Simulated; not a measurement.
# Na15Re3O18, a composed functional: a self-consistent calculation at fixed positions

Program: an electronic-structure code (development build), plane waves with its own PAW datasets. The cell is a slab in vacuum. It was generated, and needn't be a real material.

## Input

Lengths are in Å, energies in eV and positions fractional. Keys for the starting density, mixing and convergence are left out.

```yaml
crystal:
  lattice:
    - [6.461412, 0.0, 0.0]
    - [1.658774, 4.989754, 0.0]
    - [0.0, 0.0, 28.95655961]
  atoms:
    - { symbol: Na, position: [0.121691, 0.781569, 0.32792538] }
    - { symbol: Na, position: [0.508484, 0.224381, 0.47241018] }
    - { symbol: Na, position: [0.899415, 0.681049, 0.61295762] }
    - { symbol: Na, position: [0.380387, 0.765019, 0.41874926] }
    - { symbol: Na, position: [0.785986, 0.198506, 0.56523583] }
    - { symbol: Na, position: [0.1754, 0.619607, 0.70645684] }
    - { symbol: Na, position: [0.897734, 0.750173, 0.4210152] }
    - { symbol: Na, position: [0.291865, 0.222137, 0.5638833] }
    - { symbol: Na, position: [0.684744, 0.649091, 0.70643455] }
    - { symbol: Na, position: [0.632753, 0.795914, 0.32841451] }
    - { symbol: Na, position: [0.021727, 0.235287, 0.47126235] }
    - { symbol: Na, position: [0.41477, 0.698629, 0.6129941] }
    - { symbol: Na, position: [0.753422, 0.283559, 0.37159294] }
    - { symbol: Na, position: [0.134731, 0.740333, 0.51835651] }
    - { symbol: Na, position: [0.538502, 0.202319, 0.66265889] }
    - { symbol: Re, position: [0.255729, 0.270515, 0.3775949] }
    - { symbol: Re, position: [0.656327, 0.706418, 0.51450091] }
    - { symbol: Re, position: [0.053156, 0.153684, 0.6571339] }
    - { symbol: O, position: [0.992762, 0.505057, 0.35475449] }
    - { symbol: O, position: [0.376913, 0.94114, 0.49947034] }
    - { symbol: O, position: [0.796093, 0.370217, 0.64128722] }
    - { symbol: O, position: [0.421459, 0.494818, 0.35198119] }
    - { symbol: O, position: [0.821982, 0.931884, 0.49533369] }
    - { symbol: O, position: [0.217877, 0.370116, 0.64090145] }
    - { symbol: O, position: [0.521634, 0.081273, 0.39069868] }
    - { symbol: O, position: [0.906622, 0.517462, 0.53240274] }
    - { symbol: O, position: [0.334778, 0.935996, 0.68319148] }
    - { symbol: O, position: [0.099854, 0.045815, 0.39212689] }
    - { symbol: O, position: [0.474218, 0.507206, 0.5345545] }
    - { symbol: O, position: [0.890946, 0.950279, 0.68421027] }
    - { symbol: O, position: [0.280439, 0.108407, 0.31759761] }
    - { symbol: O, position: [0.663358, 0.552119, 0.46047112] }
    - { symbol: O, position: [0.094238, 0.9903, 0.60279266] }
    - { symbol: O, position: [0.811241, 0.025417, 0.29354316] }
    - { symbol: O, position: [0.199024, 0.464082, 0.43199829] }
    - { symbol: O, position: [0.599871, 0.915611, 0.58004683] }
kpoints:
  mp_grid: { grid: [3, 4, 1], shift: [0.0, 0.0, 0.0] }
magnetization:
  spin_polarized: false
scf:
  occupations: { method: cold, width: 0.1894 }
  lower_state_search: "off"
hamiltonian:
  pseudopotentials: { kind: paw }
  xc: { exchange: r2scan, correlation: pbesol }
efield:
  axis: 3
  dipole_correction: true
basis:
  ecutwfc: 500
```

## Result

- Free energy: -65301.8646 eV per cell, -1813.9407 eV per atom (its zero depends on the PAW datasets)
- Energy extrapolated to zero smearing: -65301.8431 eV per cell
- Valence electrons: 288
- k-points at the start of the run: 7
- Spin: not polarised

Electrons near each atom are the smooth valence density's integral over a sphere (radii in Å: Na 1.40, Re 1.40, O 0.95). The spheres may overlap, only waves up to 11 Å⁻¹ are summed, and the values aren't ionic charges.

| Atom | Electrons |
|---|---|
| Na 1 | 8.76 |
| Na 2 | 8.76 |
| Na 3 | 8.69 |
| Na 4 | 8.76 |
| Na 5 | 8.65 |
| Na 6 | 8.48 |
| Na 7 | 8.61 |
| Na 8 | 8.57 |
| Na 9 | 8.29 |
| Na 10 | 8.43 |
| Na 11 | 8.50 |
| Na 12 | 8.61 |
| Na 13 | 8.60 |
| Na 14 | 8.71 |
| Na 15 | 8.62 |
| Re 16 | 15.35 |
| Re 17 | 15.41 |
| Re 18 | 15.17 |
| O 19 | 5.80 |
| O 20 | 5.82 |
| O 21 | 5.92 |
| O 22 | 5.72 |
| O 23 | 5.81 |
| O 24 | 5.85 |
| O 25 | 5.93 |
| O 26 | 5.98 |
| O 27 | 5.73 |
| O 28 | 5.85 |
| O 29 | 5.80 |
| O 30 | 5.76 |
| O 31 | 5.61 |
| O 32 | 5.87 |
| O 33 | 5.86 |
| O 34 | 5.32 |
| O 35 | 5.86 |
| O 36 | 5.73 |

Long-wave Fourier components of the smooth valence density, as its integral over the cell times exp(-iG·r), in electrons:

| h k l | d, Å | Re | Im |
|---|---|---|---|
| 0 0 1 | 28.957 | -208 | 10.7 |
| 0 0 2 | 14.478 | 45.6 | -4.00 |
| 0 0 3 | 9.652 | 56.1 | -10.3 |
| 0 0 4 | 7.239 | -41.9 | 9.95 |
| 1 0 0 | 6.131 | 4.18 | -6.16 |
| 1 0 1 | 5.998 | -4.41 | 7.95 |
| 1 0 -1 | 5.998 | 6.66 | -3.35 |
| 0 0 5 | 5.791 | -20.8 | 7.59 |
| 1 0 2 | 5.646 | 0.36 | 1.37 |
| 1 0 -2 | 5.646 | -22.4 | 14.2 |
| 1 0 3 | 5.176 | 1.48 | -17.4 |
| 1 0 -3 | 5.176 | 28.5 | -19.7 |
| 0 1 0 | 4.990 | 7.24 | 5.06 |
| 0 1 1 | 4.917 | -5.20 | -5.02 |

This state isn't known to be the ground state.
